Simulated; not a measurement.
# Cd2Ge2Li4S8, PBE: a self-consistent calculation at fixed positions

Program: an electronic-structure code (development build), plane waves with its own PAW datasets. The cell matches entry 4302973 of the Crystallography Open Database, at 1.001 times its volume per atom.

## Input

Lengths are in Å, energies in eV and positions fractional. Keys for the starting density, mixing and convergence are left out.

```yaml
crystal:
  lattice:
    - [7.739894, 0.0, 0.0]
    - [0.0, 6.852008, 0.0]
    - [0.0, 0.0, 6.370853]
  atoms:
    - { symbol: Cd, position: [0.0, 0.85255, 0.37172] }
    - { symbol: Cd, position: [0.5, 0.14745, 0.87172] }
    - { symbol: Ge, position: [0.5, 0.82613, 0.37507] }
    - { symbol: Ge, position: [0.0, 0.17387, 0.87507] }
    - { symbol: Li, position: [0.7546, 0.6689, 0.877] }
    - { symbol: Li, position: [0.7454, 0.3311, 0.377] }
    - { symbol: Li, position: [0.2454, 0.6689, 0.877] }
    - { symbol: Li, position: [0.2546, 0.3311, 0.377] }
    - { symbol: S, position: [0.0, 0.86589, 0.77174] }
    - { symbol: S, position: [0.5, 0.13411, 0.27174] }
    - { symbol: S, position: [0.72929, 0.66872, 0.25376] }
    - { symbol: S, position: [0.77071, 0.33128, 0.75376] }
    - { symbol: S, position: [0.27071, 0.66872, 0.25376] }
    - { symbol: S, position: [0.22929, 0.33128, 0.75376] }
    - { symbol: S, position: [0.5, 0.80719, 0.72108] }
    - { symbol: S, position: [0.0, 0.19281, 0.22108] }
kpoints:
  mp_grid: { grid: [3, 3, 3], shift: [0.0, 0.0, 0.5] }
magnetization:
  spin_polarized: false
scf:
  occupations: { method: fermi_dirac }
  lower_state_search: "off"
hamiltonian:
  pseudopotentials: { kind: paw }
  xc: pbe
basis:
  ecutwfc: 420
```

## Result

- Free energy: -33147.9441 eV per cell, -2071.7465 eV per atom (its zero depends on the PAW datasets)
- Energy extrapolated to zero smearing: -33147.9441 eV per cell
- Valence electrons: 128
- k-points at the start of the run: 8
- Spin: not polarised

Electrons near each atom are the smooth valence density's integral over a sphere (radii in Å: Cd 1.40, Ge 1.40, Li 1.40, S 1.32). The spheres may overlap, only waves up to 11 Å⁻¹ are summed, and the values aren't ionic charges.

| Atom | Electrons |
|---|---|
| Cd 1 | 18.73 |
| Cd 2 | 18.73 |
| Ge 3 | 13.40 |
| Ge 4 | 13.40 |
| Li 5 | 2.88 |
| Li 6 | 2.88 |
| Li 7 | 2.88 |
| Li 8 | 2.88 |
| S 9 | 5.42 |
| S 10 | 5.42 |
| S 11 | 5.41 |
| S 12 | 5.41 |
| S 13 | 5.41 |
| S 14 | 5.41 |
| S 15 | 5.43 |
| S 16 | 5.43 |

Long-wave Fourier components of the smooth valence density, as its integral over the cell times exp(-iG·r), in electrons:

| h k l | d, Å | Re | Im |
|---|---|---|---|
| 0 1 0 | 6.852 | 29.0 | 0.00 |
| 1 1 0 | 5.130 | 0.00 | 2.60 |
| 1 -1 0 | 5.130 | 0.00 | -2.60 |
| 1 0 1 | 4.919 | -3.67 | -5.17 |
| 1 0 -1 | 4.919 | -3.67 | 5.17 |
| 0 1 1 | 4.666 | 28.7 | -28.1 |
| 0 1 -1 | 4.666 | -28.7 | -28.1 |
| 1 1 1 | 3.996 | -4.78 | -5.14 |
| 1 1 -1 | 3.996 | -4.78 | 5.14 |
| 1 -1 1 | 3.996 | -4.78 | -5.14 |
| 1 -1 -1 | 3.996 | -4.78 | 5.14 |
| 2 0 0 | 3.870 | 44.1 | 0.00 |
| 0 2 0 | 3.426 | -36.5 | 0.00 |
| 2 1 0 | 3.370 | 43.0 | 0.00 |

This state isn't known to be the ground state.
